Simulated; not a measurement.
# Cs2MnF6, HSE06: a self-consistent calculation at fixed positions

Program: an electronic-structure code (development build), plane waves with its own PAW datasets. The cell is a known structure type with other elements put in, at an estimated volume. It was generated, and needn't be a real material.

## Input

Lengths are in Å, energies in eV and positions fractional. Keys for the starting density, mixing and convergence are left out.

```yaml
crystal:
  lattice:
    - [0.0, 4.270166, 4.270166]
    - [4.270166, 0.0, 4.270166]
    - [4.270166, 4.270166, 0.0]
  atoms:
    - { symbol: Cs, position: [0.25, 0.25, 0.25] }
    - { symbol: Cs, position: [0.75, 0.75, 0.75] }
    - { symbol: Mn, position: [0.0, 0.0, 0.0] }
    - { symbol: F, position: [0.795, 0.205, 0.205] }
    - { symbol: F, position: [0.205, 0.795, 0.205] }
    - { symbol: F, position: [0.205, 0.795, 0.795] }
    - { symbol: F, position: [0.795, 0.205, 0.795] }
    - { symbol: F, position: [0.205, 0.205, 0.795] }
    - { symbol: F, position: [0.795, 0.795, 0.205] }
kpoints:
  mp_grid: { grid: [2, 2, 2], shift: [0, 0, 0] }
magnetization:
  spin_polarized: false
scf:
  occupations: { method: fermi_dirac }
hamiltonian:
  pseudopotentials: { kind: paw }
  xc: hse06
basis:
  ecutwfc: 420
```

## Result

The hybrid ran on the mesh above. Its free energy and density were then corrected to a 4×4×4 mesh, by adding the change that a PBE run showed between the two meshes.

- Free energy: -20101.0069 eV per cell, -2233.4452 eV per atom (its zero depends on the PAW datasets)
- Valence electrons: 75
- k-points at the start of the run: 3
- Spin: not polarised

Electrons near each atom are the smooth valence density's integral over a sphere (radii in Å: Cs 1.40, Mn 1.40, F 0.96). The spheres may overlap, only waves up to 11 Å⁻¹ are summed, and the values aren't ionic charges.

| Atom | Electrons |
|---|---|
| Cs 1 | 6.73 |
| Cs 2 | 6.73 |
| Mn 3 | 17.77 |
| F 4 | 6.78 |
| F 5 | 6.78 |
| F 6 | 6.78 |
| F 7 | 6.78 |
| F 8 | 6.78 |
| F 9 | 6.78 |

Long-wave Fourier components of the smooth valence density, as its integral over the cell times exp(-iG·r), in electrons:

| h k l | d, Å | Re | Im |
|---|---|---|---|
| 0 0 1 | 4.931 | 23.3 | 0.00 |
| 0 1 0 | 4.931 | 23.3 | 0.00 |
| 1 0 0 | 4.931 | 23.3 | 0.00 |
| 1 1 1 | 4.931 | 23.3 | 0.00 |
| 0 1 1 | 4.270 | 16.3 | 0.00 |
| 1 0 1 | 4.270 | 16.3 | 0.00 |
| 1 1 0 | 4.270 | 16.3 | 0.00 |
| 0 1 -1 | 3.019 | 8.62 | 0.00 |
| 1 0 -1 | 3.019 | 8.62 | 0.00 |
| 1 1 2 | 3.019 | 8.62 | 0.00 |
| 1 2 1 | 3.019 | 8.62 | 0.00 |
| 1 -1 0 | 3.019 | 8.62 | 0.00 |
| 2 1 1 | 3.019 | 8.62 | 0.00 |
| 0 1 2 | 2.575 | 7.22 | 0.00 |

This state isn't known to be the ground state.
